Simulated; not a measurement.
# OC2H4Cl2, r2SCAN: a self-consistent calculation at fixed positions

Program: an electronic-structure code (development build), plane waves with its own PAW datasets. The system is an isolated atom, molecule or cluster in a periodic box.

## Input

Lengths are in Å, energies in eV and positions fractional. Keys for the starting density, mixing and convergence are left out.

```yaml
crystal:
  lattice:
    - [13.632785, 0.0, 0.0]
    - [0.0, 13.508645, 0.0]
    - [0.0, 0.0, 14.584883]
  atoms:
    - { symbol: O, position: [0.453811112, 0.52827775, 0.486598247] }
    - { symbol: C, position: [0.46584524, 0.52151496, 0.584490126] }
    - { symbol: C, position: [0.538782638, 0.489575619, 0.442967183] }
    - { symbol: H, position: [0.541421595, 0.523062736, 0.598464799] }
    - { symbol: Cl, position: [0.391354974, 0.605048609, 0.634192584] }
    - { symbol: Cl, position: [0.42878014, 0.394951391, 0.613210392] }
    - { symbol: H, position: [0.608645026, 0.52888528, 0.456662759] }
    - { symbol: H, position: [0.551443701, 0.411259166, 0.45458103] }
    - { symbol: H, position: [0.524208211, 0.493239293, 0.365807416] }
kpoints:
  mp_grid: { grid: [1, 1, 1], shift: [0.0, 0.0, 0.0] }
magnetization:
  spin_polarized: false
scf:
  occupations: { method: fixed }
  lower_state_search: "off"
hamiltonian:
  pseudopotentials: { kind: paw }
  xc: r2scan
basis:
  ecutwfc: 500
```

## Result

- Free energy: -3302.8306 eV per cell, -366.9812 eV per atom (its zero depends on the PAW datasets)
- Valence electrons: 32
- k-points at the start of the run: 1
- Spin: not polarised

Electrons near each atom are the smooth valence density's integral over a sphere (radii in Å: O 0.95, C 1.06, H 0.66, Cl 1.28). The spheres may overlap, only waves up to 11 Å⁻¹ are summed, and the values aren't ionic charges.

| Atom | Electrons |
|---|---|
| O 1 | 5.95 |
| C 2 | 4.59 |
| C 3 | 4.70 |
| H 4 | 0.94 |
| Cl 5 | 6.45 |
| Cl 6 | 6.32 |
| H 7 | 0.87 |
| H 8 | 0.89 |
| H 9 | 0.82 |

Long-wave Fourier components of the smooth valence density, as its integral over the cell times exp(-iG·r), in electrons:

| h k l | d, Å | Re | Im |
|---|---|---|---|
| 0 0 1 | 14.585 | -25.9 | 8.94 |
| 1 0 0 | 13.633 | -28.1 | -7.62 |
| 0 1 0 | 13.509 | -27.9 | 1.02 |
| 1 0 1 | 9.959 | 28.7 | -1.80 |
| 1 0 -1 | 9.959 | 17.2 | 12.5 |
| 0 1 1 | 9.911 | 22.1 | -7.31 |
| 0 1 -1 | 9.911 | 23.7 | 6.09 |
| 1 1 0 | 9.596 | 26.0 | 5.47 |
| 1 -1 0 | 9.596 | 23.4 | 6.39 |
| 1 1 1 | 8.016 | -25.5 | 2.08 |
| 1 1 -1 | 8.016 | -17.1 | -9.99 |
| 1 -1 1 | 8.016 | -24.6 | 0.20 |
| 1 -1 -1 | 8.016 | -14.8 | -9.16 |
| 0 0 2 | 7.292 | 12.1 | -11.0 |

This state isn't known to be the ground state.
